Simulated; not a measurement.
# LaAlO3, PBE: a self-consistent calculation at fixed positions

Program: an electronic-structure code (development build), plane waves with its own PAW datasets. The cell is strained, with displaced atoms. It was generated, and needn't be a real material.

## Input

Lengths are in Å, energies in eV and positions fractional. Keys for the starting density, mixing and convergence are left out.

```yaml
crystal:
  lattice:
    - [3.79578, -0.010357, -0.028414]
    - [-0.010357, 3.822164, -0.037852]
    - [-0.028414, -0.037852, 3.856163]
  atoms:
    - { symbol: La, position: [0.96693, 0.969541, 0.985333] }
    - { symbol: Al, position: [0.511522, 0.480653, 0.505803] }
    - { symbol: O, position: [0.011605, 0.486913, 0.469663] }
    - { symbol: O, position: [0.470642, 0.002922, 0.495647] }
    - { symbol: O, position: [0.527745, 0.531532, 0.004557] }
kpoints:
  mp_grid: { grid: [5, 5, 5], shift: [0.5, 0.5, 0.0] }
magnetization:
  spin_polarized: false
scf:
  occupations: { method: fermi_dirac, width: 0.0928 }
  lower_state_search: "off"
hamiltonian:
  pseudopotentials: { kind: paw }
  xc: pbe
basis:
  ecutwfc: 420
```

## Result

- Free energy: -8498.4822 eV per cell, -1699.6964 eV per atom (its zero depends on the PAW datasets)
- Energy extrapolated to zero smearing: -8498.4822 eV per cell
- Valence electrons: 32
- k-points at the start of the run: 63
- Spin: not polarised

Electrons near each atom are the smooth valence density's integral over a sphere (radii in Å: La 1.40, Al 1.40, O 0.95). The spheres may overlap, only waves up to 11 Å⁻¹ are summed, and the values aren't ionic charges.

| Atom | Electrons |
|---|---|
| La 1 | 8.20 |
| Al 2 | 3.83 |
| O 3 | 5.79 |
| O 4 | 5.79 |
| O 5 | 5.79 |

Long-wave Fourier components of the smooth valence density, as the integral over the cell of the density times exp(-iG·r), in electrons:

| h k l | d, Å | Re | Im |
|---|---|---|---|
| 0 0 1 | 3.855 | -0.39 | -0.70 |
| 0 1 0 | 3.822 | -0.43 | 1.45 |
| 1 0 0 | 3.795 | -0.43 | 0.82 |
| 0 1 -1 | 2.741 | -0.55 | 0.87 |
| 1 0 -1 | 2.725 | -0.49 | 2.79 |
| 1 -1 0 | 2.701 | -0.52 | -0.12 |
| 0 1 1 | 2.688 | -0.85 | 3.01 |
| 1 1 0 | 2.685 | -1.18 | -0.97 |
| 1 0 1 | 2.685 | -0.80 | 2.18 |
| 1 1 -1 | 2.229 | 12.2 | -0.74 |
| 1 -1 1 | 2.215 | 12.4 | 1.15 |
| 1 -1 -1 | 2.208 | 12.2 | -0.53 |
| 1 1 1 | 2.179 | 11.6 | 0.88 |
| 0 0 2 | 1.928 | 9.54 | 1.30 |

This state isn't known to be the ground state.
